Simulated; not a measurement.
# Er3In3Rh3, a composed functional: a self-consistent calculation at fixed positions

Program: an electronic-structure code (development build), plane waves with its own PAW datasets. The cell is strained, with displaced atoms. It was generated, and needn't be a real material.

## Input

Lengths are in Å, energies in eV and positions fractional. Keys for the starting density, mixing and convergence are left out.

```yaml
crystal:
  lattice:
    - [7.517417, 0.020603, 0.095048]
    - [-3.740866, 6.648505, -0.172058]
    - [0.048881, -0.073952, 4.021549]
  atoms:
    - { symbol: Er, position: [0.599704, 0.05032, 0.471753] }
    - { symbol: Er, position: [0.460393, 0.418611, 0.45252] }
    - { symbol: Er, position: [0.031839, 0.591119, 0.524147] }
    - { symbol: In, position: [0.221465, 0.949593, 0.966938] }
    - { symbol: In, position: [0.814534, 0.703057, 0.942607] }
    - { symbol: In, position: [0.003548, 0.264706, 0.042287] }
    - { symbol: Rh, position: [0.015804, 0.032713, 0.47401] }
    - { symbol: Rh, position: [0.38335, 0.702491, 0.054879] }
    - { symbol: Rh, position: [0.699416, 0.337489, 0.038912] }
kpoints:
  mp_grid: { grid: [3, 3, 5], shift: [0.0, 0.0, 0.5] }
magnetization:
  spin_polarized: false
scf:
  occupations: { method: fermi_dirac }
  lower_state_search: "off"
hamiltonian:
  pseudopotentials: { kind: paw }
  xc:
    exchange: { pbe: { weight: 1.0, kappa: 0.81, mu: 0.2759 } }
    correlation: { pbe: { weight: 1.0, beta: 0.0558 } }
basis:
  ecutwfc: 420
```

## Result

- Free energy: -72780.4294 eV per cell, -8086.7144 eV per atom (its zero depends on the PAW datasets)
- Energy extrapolated to zero smearing: -72779.5709 eV per cell
- Valence electrons: 156
- k-points at the start of the run: 23
- Spin: not polarised

Electrons near each atom are the smooth valence density's integral over a sphere (radii in Å: Er 1.40, In 1.40, Rh 1.40). The spheres may overlap, only waves up to 11 Å⁻¹ are summed, and the values aren't ionic charges.

| Atom | Electrons |
|---|---|
| Er 1 | 20.09 |
| Er 2 | 20.02 |
| Er 3 | 20.14 |
| In 4 | 11.66 |
| In 5 | 11.72 |
| In 6 | 11.66 |
| Rh 7 | 16.23 |
| Rh 8 | 16.14 |
| Rh 9 | 16.50 |

Long-wave Fourier components of the smooth valence density, as its integral over the cell times exp(-iG·r), in electrons:

| h k l | d, Å | Re | Im |
|---|---|---|---|
| 0 1 0 | 6.655 | -6.13 | -3.54 |
| 1 0 0 | 6.562 | 1.19 | 4.58 |
| 1 -1 0 | 6.527 | -13.0 | -9.68 |
| 0 0 1 | 4.019 | -10.8 | -12.4 |
| 1 1 0 | 3.831 | 20.2 | 7.17 |
| 1 -2 0 | 3.811 | -1.94 | 14.2 |
| 2 -1 0 | 3.758 | 11.6 | -12.9 |
| 0 1 -1 | 3.498 | 4.48 | 7.94 |
| 1 -1 1 | 3.485 | 3.17 | -0.41 |
| 1 0 1 | 3.432 | 0.69 | 11.6 |
| 1 0 -1 | 3.422 | 1.18 | -9.02 |
| 0 1 1 | 3.385 | -13.5 | 10.1 |
| 1 -1 -1 | 3.363 | -12.8 | 0.02 |
| 0 2 0 | 3.328 | 14.4 | -9.10 |

This state isn't known to be the ground state.
